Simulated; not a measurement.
# TeLaAu2Ge2, a composed functional: a self-consistent calculation at fixed positions

Program: an electronic-structure code (development build), plane waves with its own PAW datasets. The cell is a crystal's, with a point defect. It was generated, and needn't be a real material.

## Input

Lengths are in Å, energies in eV and positions fractional. Keys for the starting density, mixing and convergence are left out.

```yaml
crystal:
  lattice:
    - [4.465325, -0.002214, -0.007416]
    - [-2.23458, 3.760334, 0.009702]
    - [-0.013563, 0.012658, 8.129667]
  atoms:
    - { symbol: Te, position: [0.006655, 0.026503, 0.015189] }
    - { symbol: La, position: [0.025908, 0.015246, 0.497317] }
    - { symbol: Au, position: [0.328677, 0.654779, 0.242966] }
    - { symbol: Au, position: [0.692197, 0.35211, 0.738157] }
    - { symbol: Ge, position: [0.368926, 0.684596, 0.79012] }
    - { symbol: Ge, position: [0.687375, 0.35654, 0.283324] }
kpoints:
  mp_grid: { grid: [5, 5, 3], shift: [0.0, 0.0, 0.5] }
magnetization:
  spin_polarized: false
scf:
  occupations: { method: fermi_dirac }
  lower_state_search: "off"
hamiltonian:
  pseudopotentials: { kind: paw }
  xc: { exchange: rpbe, correlation: lda }
basis:
  ecutwfc: 420
```

## Result

- Free energy: -48559.2690 eV per cell, -8093.2115 eV per atom (its zero depends on the PAW datasets)
- Energy extrapolated to zero smearing: -48559.2243 eV per cell
- Valence electrons: 93
- k-points at the start of the run: 38
- Spin: not polarised

Electrons near each atom are the smooth valence density's integral over a sphere (radii in Å: Te 1.40, La 1.40, Au 1.40, Ge 1.40). The spheres may overlap, only waves up to 11 Å⁻¹ are summed, and the values aren't ionic charges.

| Atom | Electrons |
|---|---|
| Te 1 | 14.02 |
| La 2 | 8.26 |
| Au 3 | 18.04 |
| Au 4 | 18.03 |
| Ge 5 | 12.98 |
| Ge 6 | 13.14 |

Long-wave Fourier components of the smooth valence density, as its integral over the cell times exp(-iG·r), in electrons:

| h k l | d, Å | Re | Im |
|---|---|---|---|
| 0 0 1 | 8.130 | 5.26 | -1.73 |
| 0 0 2 | 4.065 | -31.2 | 4.59 |
| 1 -1 0 | 3.841 | -6.87 | 2.01 |
| 1 0 0 | 3.838 | -6.43 | 1.50 |
| 0 1 0 | 3.759 | -10.7 | -0.64 |
| 1 -1 -1 | 3.479 | 1.04 | 8.48 |
| 1 0 -1 | 3.472 | 11.8 | -2.55 |
| 1 0 1 | 3.469 | -2.32 | -7.49 |
| 1 -1 1 | 3.467 | 10.4 | 6.16 |
| 0 1 1 | 3.416 | 9.82 | 4.87 |
| 0 1 -1 | 3.408 | 2.18 | 3.33 |
| 1 -1 -2 | 2.798 | 31.5 | 4.09 |
| 1 0 -2 | 2.792 | 29.5 | 1.74 |
| 1 0 2 | 2.789 | 30.4 | -8.27 |

This state isn't known to be the ground state.
